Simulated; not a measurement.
# Te3IrF6, r2SCAN: a self-consistent calculation at fixed positions

Program: an electronic-structure code (development build), plane waves with its own PAW datasets. The cell is a known structure type with other elements put in, at an estimated volume. It was generated, and needn't be a real material.

## Input

Lengths are in Å, energies in eV and positions fractional. Keys for the starting density, mixing and convergence are left out.

```yaml
crystal:
  lattice:
    - [0.0, 4.245603, 4.245603]
    - [4.245603, 0.0, 4.245603]
    - [4.245603, 4.245603, 0.0]
  atoms:
    - { symbol: Te, position: [0.25, 0.25, 0.25] }
    - { symbol: Te, position: [0.75, 0.75, 0.75] }
    - { symbol: Te, position: [0.0, 0.0, 0.0] }
    - { symbol: Ir, position: [0.5, 0.5, 0.5] }
    - { symbol: F, position: [0.7098, 0.2902, 0.2902] }
    - { symbol: F, position: [0.2902, 0.7098, 0.2902] }
    - { symbol: F, position: [0.2902, 0.7098, 0.7098] }
    - { symbol: F, position: [0.7098, 0.2902, 0.7098] }
    - { symbol: F, position: [0.2902, 0.2902, 0.7098] }
    - { symbol: F, position: [0.7098, 0.7098, 0.2902] }
kpoints:
  mp_grid: { grid: [4, 4, 4], shift: [0.0, 0.0, 0.0] }
magnetization:
  spin_polarized: false
scf:
  occupations: { method: fermi_dirac }
  lower_state_search: "off"
hamiltonian:
  pseudopotentials: { kind: paw }
  xc: r2scan
basis:
  ecutwfc: 500
```

## Result

- Free energy: -37778.1047 eV per cell, -3777.8105 eV per atom (its zero depends on the PAW datasets)
- Energy extrapolated to zero smearing: -37777.9423 eV per cell
- Valence electrons: 107
- k-points at the start of the run: 8
- Spin: not polarised

Electrons near each atom are the smooth valence density's integral over a sphere (radii in Å: Te 1.40, Ir 1.40, F 0.96). The spheres may overlap, only waves up to 11 Å⁻¹ are summed, and the values aren't ionic charges.

| Atom | Electrons |
|---|---|
| Te 1 | 13.86 |
| Te 2 | 13.86 |
| Te 3 | 13.62 |
| Ir 4 | 18.58 |
| F 5 | 6.87 |
| F 6 | 6.87 |
| F 7 | 6.87 |
| F 8 | 6.87 |
| F 9 | 6.87 |
| F 10 | 6.87 |

Long-wave Fourier components of the smooth valence density, as its integral over the cell times exp(-iG·r), in electrons:

| h k l | d, Å | Re | Im |
|---|---|---|---|
| 0 0 1 | 4.902 | -10.4 | 0.00 |
| 0 1 0 | 4.902 | -10.4 | 0.00 |
| 1 0 0 | 4.902 | -10.4 | 0.00 |
| 1 1 1 | 4.902 | -10.4 | 0.00 |
| 0 1 1 | 4.246 | 14.3 | 0.00 |
| 1 0 1 | 4.246 | 14.3 | 0.00 |
| 1 1 0 | 4.246 | 14.3 | 0.00 |
| 0 1 -1 | 3.002 | 29.5 | 0.00 |
| 1 0 -1 | 3.002 | 29.5 | 0.00 |
| 1 1 2 | 3.002 | 29.5 | 0.00 |
| 1 -1 0 | 3.002 | 29.5 | 0.00 |
| 1 2 1 | 3.002 | 29.5 | 0.00 |
| 2 1 1 | 3.002 | 29.5 | 0.00 |
| 0 1 2 | 2.560 | 1.48 | 0.00 |

This state isn't known to be the ground state.
